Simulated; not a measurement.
# Ag4O4, PBE with spin-orbit coupling: a self-consistent calculation at fixed positions

Program: an electronic-structure code (development build), plane waves with its own PAW datasets. The cell is a known structure type with other elements put in, at an estimated volume, with no exact symmetry. It was generated, and needn't be a real material.

## Input

Lengths are in Å, energies in eV and positions fractional. Keys for the starting density, mixing and convergence are left out.

```yaml
crystal:
  lattice:
    - [5.72489118, -0.16941251, -0.07315355]
    - [-0.10068584, 3.47536859, 0.05838699]
    - [-1.68200074, 0.13581405, 5.38840359]
  atoms:
    - { symbol: Ag, position: [0.026056, 0.987339, 0.042119] }
    - { symbol: Ag, position: [0.015055, 0.489879, 0.509717] }
    - { symbol: Ag, position: [0.53027, 0.028409, 0.517536] }
    - { symbol: Ag, position: [0.491695, 0.472692, 0.041675] }
    - { symbol: O, position: [0.283537, 0.364637, 0.216993] }
    - { symbol: O, position: [0.673234, 0.848762, 0.236722] }
    - { symbol: O, position: [0.703561, 0.6812, 0.752366] }
    - { symbol: O, position: [0.286083, 0.187201, 0.755282] }
kpoints:
  mp_grid: { grid: [4, 5, 4], shift: [0.5, 0.5, 0.0] }
magnetization:
  noncollinear: true
  spin_orbit: true
scf:
  occupations: { method: fermi_dirac }
hamiltonian:
  pseudopotentials: { kind: paw_fr }
  xc: pbe
basis:
  ecutwfc: 420
```

## Result

- Free energy: -32629.2584 eV per cell, -4078.6573 eV per atom (its zero depends on the PAW datasets)
- Energy extrapolated to zero smearing: -32629.2266 eV per cell
- Valence electrons: 100
- k-points at the start of the run: 40
- Spin: spinor wavefunctions, with every site's spin moment under 0.01 μB

Electrons near each atom are the smooth valence density's integral over a sphere (radii in Å: Ag 1.40, O 0.95). The spheres may overlap, only waves up to 11 Å⁻¹ are summed, and the values aren't ionic charges.

| Atom | Electrons |
|---|---|
| Ag 1 | 18.09 |
| Ag 2 | 17.97 |
| Ag 3 | 18.38 |
| Ag 4 | 19.07 |
| O 5 | 5.74 |
| O 6 | 5.65 |
| O 7 | 5.59 |
| O 8 | 5.59 |

Long-wave Fourier components of the smooth valence density, as its integral over the cell times exp(-iG·r), in electrons:

| h k l | d, Å | Re | Im |
|---|---|---|---|
| 1 0 0 | 5.439 | -6.31 | -2.60 |
| 0 0 1 | 5.364 | 0.79 | -5.54 |
| 1 0 -1 | 4.593 | 0.45 | -5.52 |
| 0 1 0 | 3.470 | -0.51 | -4.30 |
| 1 0 1 | 3.339 | -2.03 | -4.69 |
| 1 -1 0 | 2.988 | 13.3 | 0.52 |
| 0 1 1 | 2.957 | 0.71 | 2.04 |
| 0 1 -1 | 2.872 | -0.09 | 0.85 |
| 1 1 0 | 2.866 | -13.6 | 6.86 |
| 1 -1 -1 | 2.861 | 40.3 | 0.50 |
| 2 0 -1 | 2.799 | -0.14 | 9.44 |
| 1 0 -2 | 2.768 | 6.95 | -2.61 |
| 2 0 0 | 2.719 | 31.6 | -11.2 |
| 1 1 -1 | 2.684 | 35.9 | 6.14 |

This state isn't known to be the ground state.
